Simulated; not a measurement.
# Ba2SFCl2, r2SCAN: a self-consistent calculation at fixed positions

Program: an electronic-structure code (development build), plane waves with its own PAW datasets. The cell is a crystal's, with a point defect. It was generated, and needn't be a real material.

## Input

Lengths are in Å, energies in eV and positions fractional. Keys for the starting density, mixing and convergence are left out.

```yaml
crystal:
  lattice:
    - [4.385611, 1.0e-05, -0.000111]
    - [1.0e-05, 4.386602, -0.000213]
    - [-0.000182, -0.000351, 7.211537]
  atoms:
    - { symbol: Ba, position: [0.236485, 0.22331, 0.195684] }
    - { symbol: Ba, position: [0.743071, 0.748073, 0.794227] }
    - { symbol: S, position: [0.750248, 0.259186, 0.005446] }
    - { symbol: F, position: [0.245043, 0.752073, 0.996057] }
    - { symbol: Cl, position: [0.256872, 0.253879, 0.65604] }
    - { symbol: Cl, position: [0.736073, 0.741985, 0.360906] }
kpoints:
  mp_grid: { grid: [4, 4, 3], shift: [0.0, 0.0, 0.5] }
magnetization:
  spin_polarized: false
scf:
  occupations: { method: gaussian, width: 0.0819 }
  lower_state_search: "off"
hamiltonian:
  pseudopotentials: { kind: paw }
  xc: r2scan
basis:
  ecutwfc: 500
```

## Result

- Free energy: -15822.1388 eV per cell, -2637.0231 eV per atom (its zero depends on the PAW datasets)
- Energy extrapolated to zero smearing: -15822.1250 eV per cell
- Valence electrons: 47
- k-points at the start of the run: 26
- Spin: not polarised

Electrons near each atom are the smooth valence density's integral over a sphere (radii in Å: Ba 1.40, S 1.32, F 0.96, Cl 1.28). The spheres may overlap, only waves up to 11 Å⁻¹ are summed, and the values aren't ionic charges.

| Atom | Electrons |
|---|---|
| Ba 1 | 7.51 |
| Ba 2 | 7.48 |
| S 3 | 5.55 |
| F 4 | 6.74 |
| Cl 5 | 6.22 |
| Cl 6 | 6.23 |

Long-wave Fourier components of the smooth valence density, as its integral over the cell times exp(-iG·r), in electrons:

| h k l | d, Å | Re | Im |
|---|---|---|---|
| 0 0 1 | 7.212 | 9.39 | 0.54 |
| 0 1 0 | 4.387 | 0.35 | 2.26 |
| 1 0 0 | 4.386 | -0.24 | -2.12 |
| 0 1 -1 | 3.748 | 2.44 | 2.53 |
| 0 1 1 | 3.748 | -1.76 | 1.08 |
| 1 0 -1 | 3.747 | 2.24 | -2.69 |
| 1 0 1 | 3.747 | -0.93 | -3.55 |
| 0 0 2 | 3.606 | -0.39 | -0.15 |
| 1 1 0 | 3.102 | -6.12 | -1.43 |
| 1 -1 0 | 3.101 | 6.26 | -0.52 |
| 1 1 -1 | 2.849 | 11.0 | 0.14 |
| 1 -1 1 | 2.849 | -10.1 | -0.23 |
| 1 -1 -1 | 2.849 | -9.67 | -0.70 |
| 1 1 1 | 2.849 | 8.78 | -0.53 |

This state isn't known to be the ground state.
